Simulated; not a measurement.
# TbNiSb, r2SCAN: a self-consistent calculation at fixed positions

Program: an electronic-structure code (development build), plane waves with its own PAW datasets. The cell is a known structure type with other elements put in, at an estimated volume. It was generated, and needn't be a real material.

## Input

Lengths are in Å, energies in eV and positions fractional. Keys for the starting density, mixing and convergence are left out.

```yaml
crystal:
  lattice:
    - [0.0, 3.124716, 3.124716]
    - [3.124716, 0.0, 3.124716]
    - [3.124716, 3.124716, 0.0]
  atoms:
    - { symbol: Tb, position: [0.5, 0.5, 0.5] }
    - { symbol: Ni, position: [0.25, 0.25, 0.25] }
    - { symbol: Sb, position: [0.0, 0.0, 0.0] }
kpoints:
  mp_grid: { grid: [5, 5, 5], shift: [0.0, 0.0, 0.0] }
magnetization:
  spin_polarized: false
scf:
  occupations: { method: fermi_dirac }
  lower_state_search: standard
hamiltonian:
  pseudopotentials: { kind: paw }
  xc: r2scan
basis:
  ecutwfc: 500
```

## Result

- Free energy: -22298.4280 eV per cell, -7432.8093 eV per atom (its zero depends on the PAW datasets)
- Energy extrapolated to zero smearing: -22298.3943 eV per cell
- Valence electrons: 52
- k-points at the start of the run: 63 (the crystal's symmetry wasn't imposed)
- Spin: not polarised

Electrons near each atom are the smooth valence density's integral over a sphere (radii in Å: Tb 1.40, Ni 1.38, Sb 1.40). The spheres may overlap, only waves up to 11 Å⁻¹ are summed, and the values aren't ionic charges.

| Atom | Electrons |
|---|---|
| Tb 1 | 16.93 |
| Ni 2 | 17.87 |
| Sb 3 | 13.29 |

Long-wave Fourier components of the smooth valence density, as its integral over the cell times exp(-iG·r), in electrons:

| h k l | d, Å | Re | Im |
|---|---|---|---|
| 0 0 1 | 3.608 | -2.92 | -14.8 |
| 0 1 0 | 3.608 | -2.92 | -14.8 |
| 1 0 0 | 3.608 | -2.92 | -14.8 |
| 1 1 1 | 3.608 | -2.92 | 14.8 |
| 0 1 1 | 3.125 | 7.19 | 0.00 |
| 1 0 1 | 3.125 | 7.19 | 0.00 |
| 1 1 0 | 3.125 | 7.19 | 0.00 |
| 0 1 -1 | 2.209 | 26.5 | 0.00 |
| 1 0 -1 | 2.209 | 26.5 | 0.00 |
| 1 1 2 | 2.209 | 26.5 | 0.00 |
| 1 2 1 | 2.209 | 26.5 | 0.00 |
| 1 -1 0 | 2.209 | 26.5 | 0.00 |
| 2 1 1 | 2.209 | 26.5 | 0.00 |
| 0 1 2 | 1.884 | -1.63 | 9.90 |

This state isn't known to be the ground state.
